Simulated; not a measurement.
# In3Tm, a composed functional: a self-consistent calculation at fixed positions

Program: an electronic-structure code (development build), plane waves with its own PAW datasets. The cell matches entry 1539395 of the Crystallography Open Database, at 1.028 times its volume per atom.

## Input

Lengths are in Å, energies in eV and positions fractional. Keys for the starting density, mixing and convergence are left out.

```yaml
crystal:
  lattice:
    - [4.591193, 0.0, 0.0]
    - [0.0, 4.591193, 0.0]
    - [0.0, 0.0, 4.591193]
  atoms:
    - { symbol: In, position: [0.0, 0.5, 0.5], spin: 0.0 }
    - { symbol: In, position: [0.5, 0.0, 0.5], spin: 0.0 }
    - { symbol: In, position: [0.5, 0.5, 0.0], spin: 0.0 }
    - { symbol: Tm, position: [0.0, 0.0, 0.0], spin: 2.0 }
kpoints:
  mp_grid: { grid: [4, 4, 4], shift: [0, 0, 0] }
magnetization:
  spin_polarized: true
scf:
  occupations: { method: fermi_dirac }
hamiltonian:
  pseudopotentials: { kind: paw }
  xc:
    exchange: pbe
    correlation: pbe
    exx: { coeff: 0.495, omega: 0.102 }
basis:
  ecutwfc: 420
```

## Result

- Free energy: -29729.8673 eV per cell, -7432.4668 eV per atom (its zero depends on the PAW datasets)
- Energy extrapolated to zero smearing: -29729.8547 eV per cell
- Valence electrons: 62
- k-points at the start of the run: 10
- Spin: collinear
- Total spin moment of the cell: about 2.1 μB

Electrons near each atom are the smooth valence density's integral over a sphere (radii in Å: In 1.40, Tm 1.40). The spheres may overlap, only waves up to 11 Å⁻¹ are summed, and the values aren't ionic charges. The spin moments are the program's own, from other spheres that don't overlap.

| Atom | Electrons | Spin moment, μB |
|---|---|---|
| In 1 | 11.48 | 0.01 |
| In 2 | 11.48 | 0.01 |
| In 3 | 11.48 | 0.01 |
| Tm 4 | 20.56 | 2.07 |

Long-wave Fourier components of the smooth valence density, as its integral over the cell times exp(-iG·r), in electrons:

| h k l | d, Å | Re | Im |
|---|---|---|---|
| 0 0 1 | 4.591 | 8.85 | 0.00 |
| 0 1 0 | 4.591 | 8.85 | 0.00 |
| 1 0 0 | 4.591 | 8.85 | 0.00 |
| 0 1 1 | 3.247 | 8.03 | 0.00 |
| 0 1 -1 | 3.247 | 8.03 | 0.00 |
| 1 0 1 | 3.247 | 8.03 | 0.00 |
| 1 0 -1 | 3.247 | 8.03 | 0.00 |
| 1 1 0 | 3.247 | 8.03 | 0.00 |
| 1 -1 0 | 3.247 | 8.03 | 0.00 |
| 1 1 1 | 2.651 | 34.4 | 0.00 |
| 1 1 -1 | 2.651 | 34.4 | 0.00 |
| 1 -1 1 | 2.651 | 34.4 | 0.00 |
| 1 -1 -1 | 2.651 | 34.4 | 0.00 |
| 0 0 2 | 2.296 | 30.0 | 0.00 |

This state isn't known to be the ground state. An open f shell has many self-consistent states, and a run often ends in a higher one.
